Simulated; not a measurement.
# MoSb5Pr2, PBE: a self-consistent calculation at fixed positions

Program: an electronic-structure code (development build), plane waves with its own PAW datasets. The cell is a crystal's, with a point defect. It was generated, and needn't be a real material.

## Input

Lengths are in Å, energies in eV and positions fractional. Keys for the starting density, mixing and convergence are left out.

```yaml
crystal:
  lattice:
    - [4.675861, 0.095114, -4.921873]
    - [-0.03694, 4.646696, -0.132054]
    - [4.588391, -0.168994, 4.834402]
  atoms:
    - { symbol: Mo, position: [0.232635, 0.500678, 0.748683] }
    - { symbol: Sb, position: [0.748569, 0.506103, 0.25505] }
    - { symbol: Sb, position: [0.990076, 0.981085, 0.497642] }
    - { symbol: Sb, position: [0.499493, 0.99854, 0.004249] }
    - { symbol: Sb, position: [0.239228, 0.504297, 0.255901] }
    - { symbol: Sb, position: [0.758688, 0.49792, 0.764455] }
    - { symbol: Pr, position: [0.997276, 0.977995, 0.000885] }
    - { symbol: Pr, position: [0.507625, 0.004053, 0.505886] }
kpoints:
  mp_grid: { grid: [3, 4, 3], shift: [0.0, 0.0, 0.0] }
magnetization:
  spin_polarized: false
scf:
  occupations: { method: fermi_dirac }
  lower_state_search: "off"
hamiltonian:
  pseudopotentials: { kind: paw }
  xc: pbe
basis:
  ecutwfc: 420
```

## Result

- Free energy: -51248.6031 eV per cell, -6406.0754 eV per atom (its zero depends on the PAW datasets)
- Energy extrapolated to zero smearing: -51248.2236 eV per cell
- Valence electrons: 115
- k-points at the start of the run: 19
- Spin: not polarised

Electrons near each atom are the smooth valence density's integral over a sphere (radii in Å: Mo 1.40, Sb 1.40, Pr 1.40). The spheres may overlap, only waves up to 11 Å⁻¹ are summed, and the values aren't ionic charges.

| Atom | Electrons |
|---|---|
| Mo 1 | 12.27 |
| Sb 2 | 13.09 |
| Sb 3 | 13.07 |
| Sb 4 | 13.04 |
| Sb 5 | 13.06 |
| Sb 6 | 13.09 |
| Pr 7 | 10.48 |
| Pr 8 | 10.44 |

Long-wave Fourier components of the smooth valence density, as its integral over the cell times exp(-iG·r), in electrons:

| h k l | d, Å | Re | Im |
|---|---|---|---|
| 1 0 0 | 6.778 | 2.84 | 2.48 |
| 0 0 1 | 6.650 | 0.21 | -1.16 |
| 1 0 -1 | 4.872 | -4.66 | -0.76 |
| 0 1 0 | 4.641 | -4.96 | 3.17 |
| 1 0 1 | 4.631 | -6.65 | 1.06 |
| 0 1 -1 | 3.898 | -0.96 | -0.79 |
| 1 1 0 | 3.877 | -2.43 | 2.46 |
| 1 -1 0 | 3.783 | -2.36 | -2.38 |
| 0 1 1 | 3.720 | 0.67 | 0.93 |
| 1 1 -1 | 3.458 | -7.43 | -1.56 |
| 2 0 0 | 3.389 | -5.09 | -1.48 |
| 0 0 2 | 3.325 | -5.23 | 2.16 |
| 1 -1 1 | 3.306 | -5.50 | -2.66 |
| 1 -1 -1 | 3.271 | -7.79 | -0.01 |

This state isn't known to be the ground state.
